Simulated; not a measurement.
# Gd2Au3Ge3, a composed functional: a self-consistent calculation at fixed positions

Program: an electronic-structure code (development build), plane waves with its own PAW datasets. The cell is a crystal's, with a point defect. It was generated, and needn't be a real material.

## Input

Lengths are in Å, energies in eV and positions fractional. Keys for the starting density, mixing and convergence are left out.

```yaml
crystal:
  lattice:
    - [6.997447, 0.026111, -0.062849]
    - [-3.476111, 6.000609, 0.067839]
    - [-0.037138, 0.024847, 4.208296]
  atoms:
    - { symbol: Gd, position: [0.421383, 0.991885, 0.061947] }
    - { symbol: Gd, position: [0.011433, 0.412815, 0.028645] }
    - { symbol: Au, position: [0.716453, 0.961954, 0.481361] }
    - { symbol: Au, position: [0.254235, 0.234859, 0.456694] }
    - { symbol: Au, position: [0.026365, 0.783408, 0.441315] }
    - { symbol: Ge, position: [0.654759, 0.323384, 0.448221] }
    - { symbol: Ge, position: [0.351006, 0.674137, 0.51717] }
    - { symbol: Ge, position: [0.009882, 0.004078, 0.975165] }
kpoints:
  mp_grid: { grid: [3, 3, 4], shift: [0.5, 0.0, 0.5] }
magnetization:
  spin_polarized: false
scf:
  occupations: { method: fermi_dirac }
  lower_state_search: "off"
hamiltonian:
  pseudopotentials: { kind: paw }
  xc:
    exchange: { pbe: { weight: 1.0, kappa: 1.096, mu: 0.1812 } }
    correlation: pbe
basis:
  ecutwfc: 420
```

## Result

- Free energy: -70683.9687 eV per cell, -8835.4961 eV per atom (its zero depends on the PAW datasets)
- Energy extrapolated to zero smearing: -70683.1423 eV per cell
- Valence electrons: 135
- k-points at the start of the run: 18
- Spin: not polarised

Electrons near each atom are the smooth valence density's integral over a sphere (radii in Å: Gd 1.40, Au 1.40, Ge 1.40). The spheres may overlap, only waves up to 11 Å⁻¹ are summed, and the values aren't ionic charges.

| Atom | Electrons |
|---|---|
| Gd 1 | 16.07 |
| Gd 2 | 15.88 |
| Au 3 | 17.98 |
| Au 4 | 17.97 |
| Au 5 | 17.96 |
| Ge 6 | 12.96 |
| Ge 7 | 13.14 |
| Ge 8 | 13.04 |

Long-wave Fourier components of the smooth valence density, as its integral over the cell times exp(-iG·r), in electrons:

| h k l | d, Å | Re | Im |
|---|---|---|---|
| 1 0 0 | 6.068 | 12.2 | -12.0 |
| 1 -1 0 | 6.027 | -7.73 | 0.15 |
| 0 1 0 | 6.013 | 24.6 | -3.93 |
| 0 0 1 | 4.208 | -27.8 | -19.1 |
| 2 -1 0 | 3.498 | 12.6 | -13.3 |
| 1 1 0 | 3.490 | -3.49 | 10.5 |
| 1 -1 -1 | 3.485 | -4.68 | -3.14 |
| 1 0 -1 | 3.473 | 16.3 | -4.95 |
| 0 1 1 | 3.467 | 0.64 | -11.5 |
| 1 -2 0 | 3.467 | 18.5 | 6.02 |
| 1 0 1 | 3.442 | 13.6 | -4.02 |
| 0 1 -1 | 3.428 | 7.36 | -5.61 |
| 1 -1 1 | 3.416 | -20.7 | 6.54 |
| 2 0 0 | 3.034 | 8.09 | -1.77 |

This state isn't known to be the ground state.
